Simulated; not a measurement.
# SbMn2Bi3O6, PBE with spin-orbit coupling: a self-consistent calculation at fixed positions

Program: an electronic-structure code (development build), plane waves with its own PAW datasets. The cell is a known structure type with other elements put in, at an estimated volume. It was generated, and needn't be a real material.

## Input

Lengths are in Å, energies in eV and positions fractional. Keys for the starting density, mixing and convergence are left out.

```yaml
crystal:
  lattice:
    - [2.881346, 4.977699, 0.0]
    - [2.881346, -4.977699, 0.0]
    - [1.950236, 0.0, -5.668597]
  atoms:
    - { symbol: Sb, position: [0.0, 0.0, 0.0] }
    - { symbol: Mn, position: [0.6664, 0.3336, 0.0] }
    - { symbol: Mn, position: [0.3336, 0.6664, 0.0] }
    - { symbol: Bi, position: [0.5, 0.5, 0.5] }
    - { symbol: Bi, position: [0.8328, 0.1672, 0.5] }
    - { symbol: Bi, position: [0.1672, 0.8328, 0.5] }
    - { symbol: O, position: [0.6316, 0.943, 0.2094] }
    - { symbol: O, position: [0.057, 0.3684, 0.7906] }
    - { symbol: O, position: [0.3684, 0.057, 0.7906] }
    - { symbol: O, position: [0.943, 0.6316, 0.2094] }
    - { symbol: O, position: [0.7579, 0.7579, 0.8039] }
    - { symbol: O, position: [0.2421, 0.2421, 0.1961] }
kpoints:
  mp_grid: { grid: [4, 4, 3], shift: [0.0, 0.0, 0.5] }
magnetization:
  noncollinear: true
  spin_orbit: true
scf:
  occupations: { method: fermi_dirac, width: 0.0511 }
hamiltonian:
  pseudopotentials: { kind: paw_fr }
  xc: pbe
basis:
  ecutwfc: 420
```

## Result

- Free energy: -54992.3472 eV per cell, -4582.6956 eV per atom (its zero depends on the PAW datasets)
- Energy extrapolated to zero smearing: -54992.2722 eV per cell
- Valence electrons: 126
- k-points at the start of the run: 17
- Spin: spinor wavefunctions, with every site's spin moment under 0.01 μB

Electrons near each atom are the smooth valence density's integral over a sphere (radii in Å: Sb 1.40, Mn 1.40, Bi 1.40, O 0.95). The spheres may overlap, only waves up to 11 Å⁻¹ are summed, and the values aren't ionic charges.

| Atom | Electrons |
|---|---|
| Sb 1 | 13.47 |
| Mn 2 | 14.11 |
| Mn 3 | 14.11 |
| Bi 4 | 12.82 |
| Bi 5 | 12.83 |
| Bi 6 | 12.83 |
| O 7 | 5.62 |
| O 8 | 5.62 |
| O 9 | 5.62 |
| O 10 | 5.62 |
| O 11 | 5.62 |
| O 12 | 5.62 |

Long-wave Fourier components of the smooth valence density, as its integral over the cell times exp(-iG·r), in electrons:

| h k l | d, Å | Re | Im |
|---|---|---|---|
| 0 0 1 | 5.669 | 11.8 | 0.00 |
| 1 -1 0 | 4.978 | 1.57 | 0.00 |
| 0 1 0 | 4.780 | 2.08 | 0.00 |
| 1 0 0 | 4.780 | 2.08 | 0.00 |
| 0 1 1 | 4.310 | 0.77 | 0.00 |
| 1 0 1 | 4.310 | 0.77 | 0.00 |
| 1 -1 1 | 3.740 | 0.20 | 0.00 |
| 1 -1 -1 | 3.740 | 0.20 | 0.00 |
| 0 1 -1 | 3.228 | -1.71 | 0.00 |
| 1 0 -1 | 3.228 | -1.71 | 0.00 |
| 1 1 1 | 2.843 | 6.30 | 0.00 |
| 0 0 2 | 2.834 | 29.3 | 0.00 |
| 1 -2 0 | 2.834 | 2.87 | 0.00 |
| 2 -1 0 | 2.834 | 2.87 | 0.00 |

A later search on this cell and these settings reached a state 364 meV per atom lower, so the state above isn't the ground state.
